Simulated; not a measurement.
# Hg8O4Cl4, r2SCAN: a self-consistent calculation at fixed positions

Program: an electronic-structure code (development build), plane waves with its own PAW datasets. The cell is a slab in vacuum. It was generated, and needn't be a real material.

## Input

Lengths are in Å, energies in eV and positions fractional. Keys for the starting density, mixing and convergence are left out.

```yaml
crystal:
  lattice:
    - [6.743922, 0.0, 0.0]
    - [-2.66471, -5.412452, 0.0]
    - [0.0, 0.0, 25.37373937]
  atoms:
    - { symbol: Hg, position: [0.31468, 0.41653, 0.4866831] }
    - { symbol: Hg, position: [0.144869, 0.835228, 0.66500799] }
    - { symbol: Hg, position: [0.737348, 0.470807, 0.57606119] }
    - { symbol: Hg, position: [0.913247, 0.380559, 0.40243946] }
    - { symbol: Hg, position: [0.768097, 0.096464, 0.62623586] }
    - { symbol: Hg, position: [0.691628, 0.056772, 0.5241035] }
    - { symbol: Hg, position: [0.865045, 0.728013, 0.34891127] }
    - { symbol: Hg, position: [0.952427, 0.783514, 0.45061372] }
    - { symbol: O, position: [0.004904, 0.172724, 0.46218349] }
    - { symbol: O, position: [0.827193, 0.102371, 0.33499201] }
    - { symbol: O, position: [0.651712, 0.659005, 0.51228778] }
    - { symbol: O, position: [0.824421, 0.751518, 0.64030353] }
    - { symbol: Cl, position: [0.348898, 0.487358, 0.36600776] }
    - { symbol: Cl, position: [0.498176, 0.048691, 0.43951357] }
    - { symbol: Cl, position: [0.317972, 0.367835, 0.61416094] }
    - { symbol: Cl, position: [0.165294, 0.7939, 0.54186541] }
kpoints:
  mp_grid: { grid: [3, 4, 1], shift: [0.0, 0.0, 0.0] }
magnetization:
  spin_polarized: false
scf:
  occupations: { method: fermi_dirac }
  lower_state_search: "off"
hamiltonian:
  pseudopotentials: { kind: paw }
  xc: r2scan
efield:
  axis: 3
  dipole_correction: true
  amplitude: -0.075
basis:
  ecutwfc: 500
```

## Result

- Free energy: -117222.5181 eV per cell, -7326.4074 eV per atom (its zero depends on the PAW datasets)
- Energy extrapolated to zero smearing: -117222.3767 eV per cell
- Valence electrons: 212
- k-points at the start of the run: 7
- Spin: not polarised

Electrons near each atom are the smooth valence density's integral over a sphere (radii in Å: Hg 1.40, O 0.95, Cl 1.28). The spheres may overlap, only waves up to 11 Å⁻¹ are summed, and the values aren't ionic charges.

| Atom | Electrons |
|---|---|
| Hg 1 | 18.51 |
| Hg 2 | 18.46 |
| Hg 3 | 18.59 |
| Hg 4 | 18.60 |
| Hg 5 | 18.51 |
| Hg 6 | 18.56 |
| Hg 7 | 18.45 |
| Hg 8 | 18.58 |
| O 9 | 5.61 |
| O 10 | 5.33 |
| O 11 | 5.56 |
| O 12 | 5.53 |
| Cl 13 | 6.10 |
| Cl 14 | 6.19 |
| Cl 15 | 6.13 |
| Cl 16 | 6.18 |

Long-wave Fourier components of the smooth valence density, as its integral over the cell times exp(-iG·r), in electrons:

| h k l | d, Å | Re | Im |
|---|---|---|---|
| 0 0 1 | 25.374 | -169 | 5.18 |
| 0 0 2 | 12.687 | 73.2 | -4.46 |
| 0 0 3 | 8.458 | 9.02 | -2.25 |
| 0 0 4 | 6.343 | -32.1 | 9.74 |
| 1 0 0 | 6.050 | 39.8 | 47.4 |
| 1 0 1 | 5.885 | -19.2 | -49.5 |
| 1 0 -1 | 5.885 | -31.9 | -27.0 |
| 1 0 2 | 5.461 | -3.80 | 36.2 |
| 1 0 -2 | 5.461 | -6.61 | -5.67 |
| 0 1 0 | 5.412 | -2.71 | 10.2 |
| 1 -1 0 | 5.386 | 1.24 | -10.7 |
| 0 1 1 | 5.293 | 5.61 | 14.9 |
| 0 1 -1 | 5.293 | 6.54 | -18.1 |
| 1 -1 1 | 5.268 | 5.62 | -6.34 |

This state isn't known to be the ground state.
